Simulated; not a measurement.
# InNO2, a composed functional: a self-consistent calculation at fixed positions

Program: an electronic-structure code (development build), plane waves with its own PAW datasets. The cell is a known structure type with other elements put in, at an estimated volume. It was generated, and needn't be a real material.

## Input

Lengths are in Å, energies in eV and positions fractional. Keys for the starting density, mixing and convergence are left out.

```yaml
crystal:
  lattice:
    - [1.437708, 2.490182, 0.0]
    - [-1.437708, 2.490182, 0.0]
    - [0.0, -1.660121, 5.307016]
  atoms:
    - { symbol: In, position: [0.0, 0.0, 0.0] }
    - { symbol: "N", position: [0.5, 0.5, 0.5] }
    - { symbol: O, position: [0.228, 0.228, 0.684] }
    - { symbol: O, position: [0.772, 0.772, 0.316] }
kpoints:
  mp_grid: { grid: [7, 7, 4], shift: [0.5, 0.5, 0.5] }
magnetization:
  spin_polarized: false
scf:
  occupations: { method: fermi_dirac, width: 0.1051 }
  lower_state_search: "off"
hamiltonian:
  pseudopotentials: { kind: paw }
  xc: { exchange: r2scan, correlation: pbesol }
basis:
  ecutwfc: 500
```

## Result

- Free energy: -7135.7114 eV per cell, -1783.9279 eV per atom (its zero depends on the PAW datasets)
- Energy extrapolated to zero smearing: -7135.6918 eV per cell
- Valence electrons: 30
- k-points at the start of the run: 56
- Spin: not polarised

Electrons near each atom are the smooth valence density's integral over a sphere (radii in Å: In 1.40, N 1.02, O 0.95). The spheres may overlap, only waves up to 11 Å⁻¹ are summed, and the values aren't ionic charges.

| Atom | Electrons |
|---|---|
| In 1 | 11.63 |
| N 2 | 4.27 |
| O 3 | 5.55 |
| O 4 | 5.55 |

Long-wave Fourier components of the smooth valence density, as its integral over the cell times exp(-iG·r), in electrons:

| h k l | d, Å | Re | Im |
|---|---|---|---|
| 0 0 1 | 5.307 | 1.90 | 0.00 |
| 0 0 2 | 2.654 | 4.03 | 0.00 |
| 1 1 -1 | 2.460 | 4.66 | 0.00 |
| 0 1 0 | 2.460 | 4.66 | 0.00 |
| 1 0 0 | 2.460 | 4.66 | 0.00 |
| 1 1 0 | 2.377 | 1.38 | 0.00 |
| 0 1 -1 | 2.377 | 1.38 | 0.00 |
| 1 0 -1 | 2.377 | 1.38 | 0.00 |
| 1 1 -2 | 2.111 | 12.7 | 0.00 |
| 0 1 1 | 2.111 | 12.7 | 0.00 |
| 1 0 1 | 2.111 | 12.7 | 0.00 |
| 1 1 1 | 1.962 | 6.47 | 0.00 |
| 0 1 -2 | 1.962 | 6.48 | 0.00 |
| 1 0 -2 | 1.962 | 6.48 | 0.00 |

This state isn't known to be the ground state.
